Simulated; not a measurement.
# B8Os6Sc2, r2SCAN: a self-consistent calculation at fixed positions

Program: an electronic-structure code (development build), plane waves with its own PAW datasets. The cell is disordered. It was generated, and needn't be a real material.

## Input

Lengths are in Å, energies in eV and positions fractional. Keys for the starting density, mixing and convergence are left out.

```yaml
crystal:
  lattice:
    - [6.839327, -0.709974, -0.917353]
    - [0.528271, 4.404104, 1.294396]
    - [0.573352, 0.453674, 5.955035]
  atoms:
    - { symbol: B, position: [0.612128, 0.045575, 0.883342] }
    - { symbol: B, position: [0.607209, 0.295326, 0.57725] }
    - { symbol: Os, position: [0.327436, 0.22171, 0.760432] }
    - { symbol: Os, position: [0.557085, 0.699479, 0.705032] }
    - { symbol: Os, position: [0.694261, 0.194373, 0.275119] }
    - { symbol: Os, position: [0.668023, 0.713184, 0.232108] }
    - { symbol: B, position: [0.411882, 0.568917, 0.43079] }
    - { symbol: B, position: [0.834113, 0.791588, 0.520359] }
    - { symbol: Sc, position: [0.070962, 0.023234, 0.099081] }
    - { symbol: Sc, position: [0.894523, 0.598564, 0.926956] }
    - { symbol: B, position: [0.06117, 0.476475, 0.649616] }
    - { symbol: B, position: [0.391164, 0.282969, 0.292518] }
    - { symbol: B, position: [0.090596, 0.374327, 0.293514] }
    - { symbol: B, position: [0.005124, 0.115597, 0.615814] }
    - { symbol: Os, position: [0.277212, 0.632444, 0.970797] }
    - { symbol: Os, position: [0.236577, 0.886127, 0.524101] }
kpoints:
  mp_grid: { grid: [3, 4, 3], shift: [0.5, 0.5, 0.0] }
magnetization:
  spin_polarized: false
scf:
  occupations: { method: fermi_dirac }
  lower_state_search: "off"
hamiltonian:
  pseudopotentials: { kind: paw }
  xc: r2scan
basis:
  ecutwfc: 500
```

## Result

- Free energy: -73908.5121 eV per cell, -4619.2820 eV per atom (its zero depends on the PAW datasets)
- Energy extrapolated to zero smearing: -73908.3782 eV per cell
- Valence electrons: 142
- k-points at the start of the run: 18
- Spin: not polarised

Electrons near each atom are the smooth valence density's integral over a sphere (radii in Å: B 1.15, Os 1.40, Sc 1.40). The spheres may overlap, only waves up to 11 Å⁻¹ are summed, and the values aren't ionic charges.

| Atom | Electrons |
|---|---|
| B 1 | 3.08 |
| B 2 | 3.27 |
| Os 3 | 15.58 |
| Os 4 | 15.43 |
| Os 5 | 15.59 |
| Os 6 | 15.63 |
| B 7 | 3.49 |
| B 8 | 3.05 |
| Sc 9 | 9.98 |
| Sc 10 | 10.24 |
| B 11 | 3.10 |
| B 12 | 3.20 |
| B 13 | 2.75 |
| B 14 | 2.94 |
| Os 15 | 15.35 |
| Os 16 | 15.71 |

Long-wave Fourier components of the smooth valence density, as its integral over the cell times exp(-iG·r), in electrons:

| h k l | d, Å | Re | Im |
|---|---|---|---|
| 1 0 0 | 6.930 | -16.4 | -8.20 |
| 0 0 1 | 5.591 | 2.79 | 3.80 |
| 1 0 -1 | 4.438 | -14.6 | 5.79 |
| 0 1 0 | 4.309 | -0.15 | 15.5 |
| 1 0 1 | 4.269 | 33.3 | -6.67 |
| 0 1 1 | 4.229 | -17.4 | -3.49 |
| 1 -1 0 | 3.669 | 7.89 | -2.15 |
| 1 -1 -1 | 3.669 | -1.60 | 0.61 |
| 1 1 0 | 3.649 | 3.06 | -9.73 |
| 1 1 1 | 3.553 | -0.29 | -3.86 |
| 2 0 0 | 3.465 | -20.8 | -12.1 |
| 2 0 -1 | 2.999 | 20.0 | -2.65 |
| 0 1 -1 | 2.939 | -5.77 | 9.12 |
| 2 0 1 | 2.894 | -16.2 | 15.3 |

This state isn't known to be the ground state.
